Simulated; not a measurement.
# TlS2Cr, PBE: a self-consistent calculation at fixed positions

Program: an electronic-structure code (development build), plane waves with its own PAW datasets. The cell is strained, with displaced atoms. It was generated, and needn't be a real material.

## Input

Lengths are in Å, energies in eV and positions fractional. Keys for the starting density, mixing and convergence are left out.

```yaml
crystal:
  lattice:
    - [3.610248, 0.031818, 0.028817]
    - [-1.777569, 3.046673, -0.003038]
    - [-1.736426, 1.032064, 7.401792]
  atoms:
    - { symbol: Tl, position: [0.180913, 0.825664, 0.506278] }
    - { symbol: S, position: [0.385714, 0.604081, 0.173019] }
    - { symbol: Cr, position: [0.029794, 0.973888, 0.008398] }
    - { symbol: S, position: [0.600328, 0.385751, 0.83004] }
kpoints:
  mp_grid: { grid: [6, 6, 3], shift: [0.0, 0.0, 0.5] }
magnetization:
  spin_polarized: false
scf:
  occupations: { method: fermi_dirac }
  lower_state_search: "off"
hamiltonian:
  pseudopotentials: { kind: paw }
  xc: pbe
basis:
  ecutwfc: 420
```

## Result

- Free energy: -16627.2022 eV per cell, -4156.8006 eV per atom (its zero depends on the PAW datasets)
- Energy extrapolated to zero smearing: -16627.1031 eV per cell
- Valence electrons: 39
- k-points at the start of the run: 56
- Spin: not polarised

Electrons near each atom are the smooth valence density's integral over a sphere (radii in Å: Tl 1.40, S 1.32, Cr 1.40). The spheres may overlap, only waves up to 11 Å⁻¹ are summed, and the values aren't ionic charges.

| Atom | Electrons |
|---|---|
| Tl 1 | 11.18 |
| S 2 | 5.38 |
| Cr 3 | 13.45 |
| S 4 | 5.34 |

Long-wave Fourier components of the smooth valence density, as its integral over the cell times exp(-iG·r), in electrons:

| h k l | d, Å | Re | Im |
|---|---|---|---|
| 0 0 1 | 7.412 | 6.44 | -0.27 |
| 0 0 2 | 3.706 | 14.9 | -1.69 |
| 1 0 0 | 3.111 | 8.05 | -8.51 |
| 1 -1 -1 | 3.052 | 8.98 | 2.82 |
| 0 1 0 | 3.031 | 8.34 | 7.64 |
| 1 0 -1 | 3.003 | 7.06 | 4.95 |
| 1 -1 0 | 2.981 | 5.62 | -8.64 |
| 0 1 1 | 2.958 | 6.84 | -4.88 |
| 1 0 1 | 2.751 | 2.04 | 3.51 |
| 1 -1 -2 | 2.687 | 1.10 | -7.37 |
| 0 1 -1 | 2.674 | 2.01 | -3.78 |
| 1 -1 1 | 2.547 | 14.8 | 1.08 |
| 1 0 -2 | 2.541 | 14.5 | -5.42 |
| 0 1 2 | 2.530 | 14.6 | 5.34 |

This state isn't known to be the ground state.
